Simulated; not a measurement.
# Ge4Hf2, PBE: a self-consistent calculation at fixed positions

Program: an electronic-structure code (development build), plane waves with its own PAW datasets. The cell is a known structure type with other elements put in, at an estimated volume. It was generated, and needn't be a real material.

## Input

Lengths are in Å, energies in eV and positions fractional. Keys for the starting density, mixing and convergence are left out.

```yaml
crystal:
  lattice:
    - [3.908119, 0.0, 0.0]
    - [1.954059, -7.722281, 0.0]
    - [0.0, 0.0, -3.878519]
  atoms:
    - { symbol: Ge, position: [0.75, 0.5, 0.75] }
    - { symbol: Ge, position: [0.25, 0.5, 0.25] }
    - { symbol: Hf, position: [0.106, 0.788, 0.75] }
    - { symbol: Hf, position: [0.894, 0.212, 0.25] }
    - { symbol: Ge, position: [0.441, 0.118, 0.75] }
    - { symbol: Ge, position: [0.559, 0.882, 0.25] }
kpoints:
  mp_grid: { grid: [5, 3, 5], shift: [0.0, 0.0, 0.0] }
magnetization:
  spin_polarized: false
scf:
  occupations: { method: fermi_dirac }
  lower_state_search: "off"
hamiltonian:
  pseudopotentials: { kind: paw }
  xc: pbe
basis:
  ecutwfc: 420
```

## Result

- Free energy: -48625.3335 eV per cell, -8104.2222 eV per atom (its zero depends on the PAW datasets)
- Energy extrapolated to zero smearing: -48625.3031 eV per cell
- Valence electrons: 108
- k-points at the start of the run: 24
- Spin: not polarised

Electrons near each atom are the smooth valence density's integral over a sphere (radii in Å: Ge 1.40, Hf 1.40). The spheres may overlap, only waves up to 11 Å⁻¹ are summed, and the values aren't ionic charges.

| Atom | Electrons |
|---|---|
| Ge 1 | 12.94 |
| Ge 2 | 12.94 |
| Hf 3 | 23.87 |
| Hf 4 | 23.87 |
| Ge 5 | 13.06 |
| Ge 6 | 13.06 |

Long-wave Fourier components of the smooth valence density, as its integral over the cell times exp(-iG·r), in electrons:

| h k l | d, Å | Re | Im |
|---|---|---|---|
| 0 1 0 | 7.722 | 4.54 | 0.00 |
| 0 2 0 | 3.861 | -11.7 | 0.00 |
| 1 0 0 | 3.789 | 10.9 | 0.00 |
| 1 1 0 | 3.789 | 10.9 | 0.00 |
| 0 1 1 | 3.466 | -22.6 | 0.00 |
| 0 1 -1 | 3.466 | 22.6 | 0.00 |
| 1 2 0 | 3.113 | -23.4 | 0.00 |
| 1 -1 0 | 3.113 | -23.4 | 0.00 |
| 0 2 1 | 2.736 | 3.40 | 0.00 |
| 0 2 -1 | 2.736 | -3.40 | 0.00 |
| 1 0 1 | 2.710 | 8.30 | 0.00 |
| 1 0 -1 | 2.710 | -8.30 | 0.00 |
| 1 1 1 | 2.710 | -8.29 | 0.00 |
| 1 1 -1 | 2.710 | 8.29 | 0.00 |

This state isn't known to be the ground state.
